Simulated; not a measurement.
# DyKSe2, PBE: a self-consistent calculation at fixed positions

Program: an electronic-structure code (development build), plane waves with its own PAW datasets. The cell is a known structure type with other elements put in, then strained and with its atoms displaced. It was generated, and needn't be a real material.

## Input

Lengths are in Å, energies in eV and positions fractional. Keys for the starting density, mixing and convergence are left out.

```yaml
crystal:
  lattice:
    - [4.095189, -0.062668, -0.103585]
    - [-2.101867, 3.734094, 0.121432]
    - [-2.256916, 1.414038, 7.881951]
  atoms:
    - { symbol: Dy, position: [0.511228, 0.489646, 0.491517] }
    - { symbol: K, position: [0.02374, 0.026469, 0.002857] }
    - { symbol: Se, position: [0.219534, 0.704809, 0.68796] }
    - { symbol: Se, position: [0.80475, 0.281058, 0.307999] }
kpoints:
  mp_grid: { grid: [5, 5, 3], shift: [0.0, 0.0, 0.5] }
magnetization:
  spin_polarized: false
scf:
  occupations: { method: fermi_dirac }
  lower_state_search: "off"
hamiltonian:
  pseudopotentials: { kind: paw }
  xc: pbe
basis:
  ecutwfc: 420
```

## Result

- Free energy: -23083.9618 eV per cell, -5770.9905 eV per atom (its zero depends on the PAW datasets)
- Energy extrapolated to zero smearing: -23083.5872 eV per cell
- Valence electrons: 61
- k-points at the start of the run: 38
- Spin: not polarised

Electrons near each atom are the smooth valence density's integral over a sphere (radii in Å: Dy 1.40, K 1.40, Se 1.40). The spheres may overlap, only waves up to 11 Å⁻¹ are summed, and the values aren't ionic charges.

| Atom | Electrons |
|---|---|
| Dy 1 | 17.92 |
| K 2 | 7.83 |
| Se 3 | 15.08 |
| Se 4 | 15.13 |

Long-wave Fourier components of the smooth valence density, as the integral over the cell of the density times exp(-iG·r), in electrons:

| h k l | d, Å | Re | Im |
|---|---|---|---|
| 0 0 1 | 7.796 | -21.4 | -1.25 |
| 0 0 2 | 3.898 | 2.26 | 0.88 |
| 0 1 0 | 3.634 | -14.2 | -2.17 |
| 1 -1 -1 | 3.615 | 0.24 | 1.75 |
| 0 1 1 | 3.565 | -0.07 | -0.53 |
| 1 0 0 | 3.485 | -1.84 | -0.35 |
| 1 0 -1 | 3.409 | -4.23 | -0.34 |
| 1 -1 0 | 3.403 | -4.24 | 1.08 |
| 1 -1 -2 | 3.168 | 34.8 | -5.33 |
| 0 1 -1 | 3.076 | 40.0 | 0.08 |
| 1 0 1 | 2.994 | 35.0 | -2.16 |
| 0 1 2 | 2.955 | 10.6 | -1.88 |
| 1 0 -2 | 2.856 | 2.58 | 0.61 |
| 1 -1 1 | 2.783 | 0.90 | 0.11 |

This state isn't known to be the ground state. Spin polarisation was switched off, and a magnetic state may lie much lower.
